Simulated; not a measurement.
# InAg2Y, a composed functional: a self-consistent calculation at fixed positions

Program: an electronic-structure code (development build), plane waves with its own PAW datasets. The cell is a known structure type with other elements put in, at an estimated volume, with no exact symmetry. It was generated, and needn't be a real material.

## Input

Lengths are in Å, energies in eV and positions fractional. Keys for the starting density, mixing and convergence are left out.

```yaml
crystal:
  lattice:
    - [0.00146874, 3.55314767, 3.54971391]
    - [3.54661066, 0.00391095, 3.54727069]
    - [3.54016608, 3.54425987, 0.01035553]
  atoms:
    - { symbol: In, position: [0.006376, 0.021089, 0.971326] }
    - { symbol: Ag, position: [0.225044, 0.263825, 0.246675] }
    - { symbol: Ag, position: [0.74121, 0.780446, 0.745173] }
    - { symbol: "Y", position: [0.506481, 0.485626, 0.518878] }
kpoints:
  mp_grid: { grid: [5, 5, 5], shift: [0.0, 0.5, 0.0] }
magnetization:
  spin_polarized: false
scf:
  occupations: { method: fermi_dirac, width: 0.1148 }
  lower_state_search: "off"
hamiltonian:
  pseudopotentials: { kind: paw }
  xc: { exchange: { pbe: 0.37, b88: 0.63 }, correlation: pbe }
basis:
  ecutwfc: 420
```

## Result

- Free energy: -24672.9840 eV per cell, -6168.2460 eV per atom (its zero depends on the PAW datasets)
- Energy extrapolated to zero smearing: -24672.9529 eV per cell
- Valence electrons: 62
- k-points at the start of the run: 63
- Spin: not polarised

Electrons near each atom are the smooth valence density's integral over a sphere (radii in Å: In 1.40, Ag 1.40, Y 1.40). The spheres may overlap, only waves up to 11 Å⁻¹ are summed, and the values aren't ionic charges.

| Atom | Electrons |
|---|---|
| In 1 | 11.43 |
| Ag 2 | 18.09 |
| Ag 3 | 18.08 |
| Y 4 | 8.84 |

Long-wave Fourier components of the smooth valence density, as the integral over the cell of the density times exp(-iG·r), in electrons:

| h k l | d, Å | Re | Im |
|---|---|---|---|
| 1 1 1 | 4.099 | -0.48 | 0.58 |
| 1 0 0 | 4.096 | 3.99 | 0.08 |
| 0 1 0 | 4.093 | 3.98 | -2.12 |
| 0 0 1 | 4.083 | 2.22 | 2.53 |
| 1 0 1 | 3.547 | -13.2 | -3.50 |
| 1 1 0 | 3.543 | -13.3 | -0.24 |
| 0 1 1 | 3.543 | -13.1 | 3.42 |
| 2 1 1 | 2.511 | 31.7 | 1.46 |
| 1 -1 0 | 2.508 | 31.4 | 5.32 |
| 1 2 1 | 2.508 | 31.6 | -3.83 |
| 1 1 2 | 2.505 | 31.7 | 0.80 |
| 1 0 -1 | 2.502 | 31.7 | 0.69 |
| 0 1 -1 | 2.502 | 31.2 | -4.63 |
| 2 0 1 | 2.141 | 0.26 | 0.76 |

This state isn't known to be the ground state.
